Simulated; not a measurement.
# AlCa2O2, a composed functional: a self-consistent calculation at fixed positions

Program: an electronic-structure code (development build), plane waves with its own PAW datasets. The system is an isolated atom, molecule or cluster in a periodic box.

## Input

Lengths are in Å, energies in eV and positions fractional. Keys for the starting density, mixing and convergence are left out.

```yaml
crystal:
  lattice:
    - [15.610792, 0.0, 0.0]
    - [0.0, 15.610792, 0.0]
    - [0.0, 0.0, 15.610792]
  atoms:
    - { symbol: Al, position: [0.5, 0.5, 0.5] }
    - { symbol: Ca, position: [0.501643347, 0.379623677, 0.36035128] }
    - { symbol: O, position: [0.503410754, 0.379623677, 0.516465713] }
    - { symbol: O, position: [0.588046137, 0.5, 0.582505615] }
    - { symbol: Ca, position: [0.501643347, 0.620376323, 0.36035128] }
kpoints:
  mp_grid: { grid: [1, 1, 1], shift: [0, 0, 0] }
magnetization:
  spin_polarized: true
scf:
  occupations: { method: cold, width: 0.036 }
hamiltonian:
  pseudopotentials: { kind: paw }
  xc:
    exchange: pbe
    correlation: pbe
    exx: { coeff: 0.233, omega: 0.217 }
basis:
  ecutwfc: 420
```

## Result

- Free energy: -5301.0456 eV per cell, -1060.2091 eV per atom (its zero depends on the PAW datasets)
- Energy extrapolated to zero smearing: -5301.0456 eV per cell
- Valence electrons: 35
- k-points at the start of the run: 1
- Spin: collinear
- Total spin moment of the cell: about 1.0 μB

Electrons near each atom are the smooth valence density's integral over a sphere (radii in Å: Al 1.40, Ca 1.40, O 0.95). The spheres may overlap, only waves up to 11 Å⁻¹ are summed, and the values aren't ionic charges. The spin moments are the program's own, from other spheres that don't overlap.

| Atom | Electrons | Spin moment, μB |
|---|---|---|
| Al 1 | 2.55 | -0.01 |
| Ca 2 | 8.31 | 0.03 |
| O 3 | 5.52 | 0.11 |
| O 4 | 5.38 | 0.76 |
| Ca 5 | 8.30 | -0.05 |

Long-wave Fourier components of the smooth valence density, as its integral over the cell times exp(-iG·r), in electrons:

| h k l | d, Å | Re | Im |
|---|---|---|---|
| 0 0 1 | 15.611 | -26.3 | -10.6 |
| 0 1 0 | 15.611 | -27.4 | -4.24 |
| 1 0 0 | 15.611 | -33.1 | 3.64 |
| 0 1 1 | 11.039 | 21.5 | 11.1 |
| 0 1 -1 | 11.039 | 20.3 | -2.50 |
| 1 0 1 | 11.039 | 23.4 | 7.69 |
| 1 0 -1 | 11.039 | 26.4 | -13.8 |
| 1 1 0 | 11.039 | 25.8 | 0.70 |
| 1 -1 0 | 11.039 | 25.6 | -7.73 |
| 1 1 1 | 9.013 | -18.8 | -8.26 |
| 1 1 -1 | 9.013 | -20.6 | 5.76 |
| 1 -1 1 | 9.013 | -17.4 | 0.17 |
| 1 -1 -1 | 9.013 | -21.6 | 14.2 |
| 0 0 2 | 7.805 | 8.08 | 10.3 |

This state isn't known to be the ground state.
